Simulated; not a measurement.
# Rh3B2Nd, PBE: a self-consistent calculation at fixed positions

Program: an electronic-structure code (development build), plane waves with its own PAW datasets. The cell matches entry 1510784 of the Crystallography Open Database, at 0.986 times its volume per atom.

## Input

Lengths are in Å, energies in eV and positions fractional. Keys for the starting density, mixing and convergence are left out.

```yaml
crystal:
  lattice:
    - [5.41705492, 0.0, 0.0]
    - [-2.70852746, 4.69131089, 0.0]
    - [0.0, 0.0, 3.10313747]
  atoms:
    - { symbol: Rh, position: [0.5, 0.0, 0.5], spin: 1.0 }
    - { symbol: Rh, position: [0.5, 0.5, 0.5], spin: -1.0 }
    - { symbol: Rh, position: [0.0, 0.5, 0.5], spin: 1.0 }
    - { symbol: B, position: [0.3333, 0.6667, 0.0] }
    - { symbol: B, position: [0.6666, 0.3333, 0.0] }
    - { symbol: Nd, position: [0.0, 0.0, 0.0], spin: -3.0 }
kpoints:
  mp_grid: { grid: [4, 4, 6], shift: [0.0, 0.0, 0.5] }
magnetization:
  spin_polarized: true
scf:
  occupations: { method: cold, width: 0.0115 }
hamiltonian:
  pseudopotentials: { kind: paw }
  xc: pbe
basis:
  ecutwfc: 420
```

## Result

- Free energy: -26855.3657 eV per cell, -4475.8943 eV per atom (its zero depends on the PAW datasets)
- Energy extrapolated to zero smearing: -26855.3658 eV per cell
- Valence electrons: 71
- k-points at the start of the run: 48 (the crystal's symmetry wasn't imposed)
- Spin: collinear
- Total spin moment of the cell: about -3.3 μB

Electrons near each atom are the smooth valence density's integral over a sphere (radii in Å: Rh 1.40, B 1.15, Nd 1.40). The spheres may overlap, only waves up to 11 Å⁻¹ are summed, and the values aren't ionic charges. The spin moments are the program's own, from other spheres that don't overlap.

| Atom | Electrons | Spin moment, μB |
|---|---|---|
| Rh 1 | 16.67 | 0.02 |
| Rh 2 | 16.67 | 0.01 |
| Rh 3 | 16.67 | 0.02 |
| B 4 | 3.03 | -0.01 |
| B 5 | 3.03 | -0.01 |
| Nd 6 | 11.68 | -3.14 |

Long-wave Fourier components of the smooth valence density, as its integral over the cell times exp(-iG·r), in electrons:

| h k l | d, Å | Re | Im |
|---|---|---|---|
| 0 1 0 | 4.691 | -6.15 | 0.00 |
| 1 0 0 | 4.691 | -6.15 | 0.00 |
| 1 -1 0 | 4.691 | -6.15 | 0.00 |
| 0 0 1 | 3.103 | -23.3 | 0.00 |
| 1 1 0 | 2.708 | -1.96 | 0.00 |
| 1 -2 0 | 2.708 | -1.96 | 0.00 |
| 2 -1 0 | 2.708 | -1.96 | 0.00 |
| 0 1 1 | 2.588 | 13.6 | 0.00 |
| 0 1 -1 | 2.588 | 13.6 | 0.00 |
| 1 0 1 | 2.588 | 13.6 | 0.00 |
| 1 0 -1 | 2.588 | 13.6 | 0.00 |
| 1 -1 1 | 2.588 | 13.6 | 0.00 |
| 1 -1 -1 | 2.588 | 13.6 | 0.00 |
| 0 2 0 | 2.346 | 28.5 | 0.00 |

This state isn't known to be the ground state. An open f shell has many self-consistent states, and a run often ends in a higher one.
